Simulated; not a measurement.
# O4Cu4Rb4, a composed functional: a self-consistent calculation at fixed positions

Program: an electronic-structure code (development build), plane waves with its own PAW datasets. The cell is a slab in vacuum. It was generated, and needn't be a real material.

## Input

Lengths are in Å, energies in eV and positions fractional. Keys for the starting density, mixing and convergence are left out.

```yaml
crystal:
  lattice:
    - [7.692214, 0.0, 0.0]
    - [-2.308952, 5.322028, 0.0]
    - [0.0, 0.0, 21.90733641]
  atoms:
    - { symbol: O, position: [0.795841, 0.324092, 0.38799788] }
    - { symbol: O, position: [0.229599, 0.050319, 0.39272838] }
    - { symbol: O, position: [0.211275, 0.540844, 0.52382415] }
    - { symbol: O, position: [0.796834, 0.856375, 0.52246925] }
    - { symbol: Cu, position: [0.212373, 0.567842, 0.61200212] }
    - { symbol: Cu, position: [0.50605, 0.715285, 0.52428383] }
    - { symbol: Cu, position: [0.801841, 0.855491, 0.60986585] }
    - { symbol: Cu, position: [0.512647, 0.190182, 0.39184869] }
    - { symbol: Rb, position: [0.191781, 0.039318, 0.51343429] }
    - { symbol: Rb, position: [0.820028, 0.352152, 0.51769993] }
    - { symbol: Rb, position: [0.81141, 0.840193, 0.39937006] }
    - { symbol: Rb, position: [0.18716, 0.522439, 0.39759774] }
kpoints:
  mp_grid: { grid: [3, 4, 1], shift: [0.0, 0.5, 0.0] }
magnetization:
  spin_polarized: false
scf:
  occupations: { method: fermi_dirac }
  lower_state_search: "off"
hamiltonian:
  pseudopotentials: { kind: paw }
  xc: { exchange: r2scan, correlation: pbe }
efield:
  axis: 3
  dipole_correction: true
  amplitude: 0.145
basis:
  ecutwfc: 500
```

## Result

- Free energy: -41900.8460 eV per cell, -3491.7372 eV per atom (its zero depends on the PAW datasets)
- Energy extrapolated to zero smearing: -41900.7118 eV per cell
- Valence electrons: 136
- k-points at the start of the run: 6
- Spin: not polarised

Electrons near each atom are the smooth valence density's integral over a sphere (radii in Å: O 0.95, Cu 1.40, Rb 1.40). The spheres may overlap, only waves up to 11 Å⁻¹ are summed, and the values aren't ionic charges.

| Atom | Electrons |
|---|---|
| O 1 | 5.52 |
| O 2 | 5.52 |
| O 3 | 5.58 |
| O 4 | 5.59 |
| Cu 5 | 18.22 |
| Cu 6 | 18.30 |
| Cu 7 | 18.27 |
| Cu 8 | 18.39 |
| Rb 9 | 7.51 |
| Rb 10 | 7.49 |
| Rb 11 | 7.49 |
| Rb 12 | 7.50 |

Long-wave Fourier components of the smooth valence density, as its integral over the cell times exp(-iG·r), in electrons:

| h k l | d, Å | Re | Im |
|---|---|---|---|
| 0 0 1 | 21.907 | -115 | 0.45 |
| 0 0 2 | 10.954 | 63.1 | -2.76 |
| 0 0 3 | 7.302 | -4.68 | 7.69 |
| 1 0 0 | 7.057 | -8.53 | 1.17 |
| 1 0 1 | 6.717 | 9.61 | 9.80 |
| 1 0 -1 | 6.717 | 7.39 | -11.9 |
| 1 0 2 | 5.932 | -9.60 | -15.1 |
| 1 0 -2 | 5.932 | -6.92 | 16.5 |
| 0 0 4 | 5.477 | -34.0 | -14.4 |
| 1 -1 0 | 5.408 | 2.22 | 21.4 |
| 0 1 0 | 5.322 | -2.07 | 19.9 |
| 1 -1 1 | 5.250 | -27.7 | -10.9 |
| 1 -1 -1 | 5.250 | 21.9 | -29.2 |
| 0 1 1 | 5.172 | -24.4 | -26.8 |

This state isn't known to be the ground state.
